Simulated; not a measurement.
# Ir2GaB2Ce, r2SCAN: a self-consistent calculation at fixed positions

Program: an electronic-structure code (development build), plane waves with its own PAW datasets. The cell is a crystal's, with a point defect. It was generated, and needn't be a real material.

## Input

Lengths are in Å, energies in eV and positions fractional. Keys for the starting density, mixing and convergence are left out.

```yaml
crystal:
  lattice:
    - [-0.010369, 3.899639, -0.00649]
    - [3.89537, -0.010369, -0.002351]
    - [1.945664, 1.953367, -5.233035]
  atoms:
    - { symbol: Ir, position: [0.726307, 0.167759, 0.522472] }
    - { symbol: Ir, position: [0.269082, 0.741027, 0.479739] }
    - { symbol: Ga, position: [0.968696, 0.002985, 0.019141] }
    - { symbol: B, position: [0.184234, 0.20406, 0.697651] }
    - { symbol: B, position: [0.834319, 0.832605, 0.317453] }
    - { symbol: Ce, position: [0.496542, 0.480207, 0.020769] }
kpoints:
  mp_grid: { grid: [5, 5, 4], shift: [0.0, 0.0, 0.5] }
magnetization:
  spin_polarized: false
scf:
  occupations: { method: fermi_dirac }
  lower_state_search: "off"
hamiltonian:
  pseudopotentials: { kind: paw }
  xc: r2scan
basis:
  ecutwfc: 500
```

## Result

- Free energy: -34587.6272 eV per cell, -5764.6045 eV per atom (its zero depends on the PAW datasets)
- Energy extrapolated to zero smearing: -34587.5440 eV per cell
- Valence electrons: 65
- k-points at the start of the run: 50
- Spin: not polarised

Electrons near each atom are the smooth valence density's integral over a sphere (radii in Å: Ir 1.40, Ga 1.40, B 1.15, Ce 1.40). The spheres may overlap, only waves up to 11 Å⁻¹ are summed, and the values aren't ionic charges.

| Atom | Electrons |
|---|---|
| Ir 1 | 16.44 |
| Ir 2 | 16.48 |
| Ga 3 | 13.75 |
| B 4 | 3.60 |
| B 5 | 4.04 |
| Ce 6 | 9.51 |

Long-wave Fourier components of the smooth valence density, as its integral over the cell times exp(-iG·r), in electrons:

| h k l | d, Å | Re | Im |
|---|---|---|---|
| 0 0 1 | 5.229 | -10.0 | -2.20 |
| 1 0 1 | 3.658 | 6.45 | 1.17 |
| 0 1 1 | 3.652 | 4.31 | -2.40 |
| 1 0 0 | 3.650 | 2.31 | 1.73 |
| 0 1 0 | 3.649 | 10.6 | 0.44 |
| 1 -1 0 | 2.763 | -2.73 | 6.60 |
| 1 1 1 | 2.749 | -2.17 | -5.21 |
| 0 0 2 | 2.614 | 26.2 | -2.94 |
| 1 0 2 | 2.603 | 5.29 | 0.74 |
| 0 1 2 | 2.599 | 2.16 | -1.50 |
| 0 1 -1 | 2.596 | -2.97 | -1.66 |
| 1 0 -1 | 2.595 | 6.94 | 2.25 |
| 1 -1 1 | 2.445 | 24.7 | -4.19 |
| 1 -1 -1 | 2.442 | 25.0 | -1.45 |

This state isn't known to be the ground state.
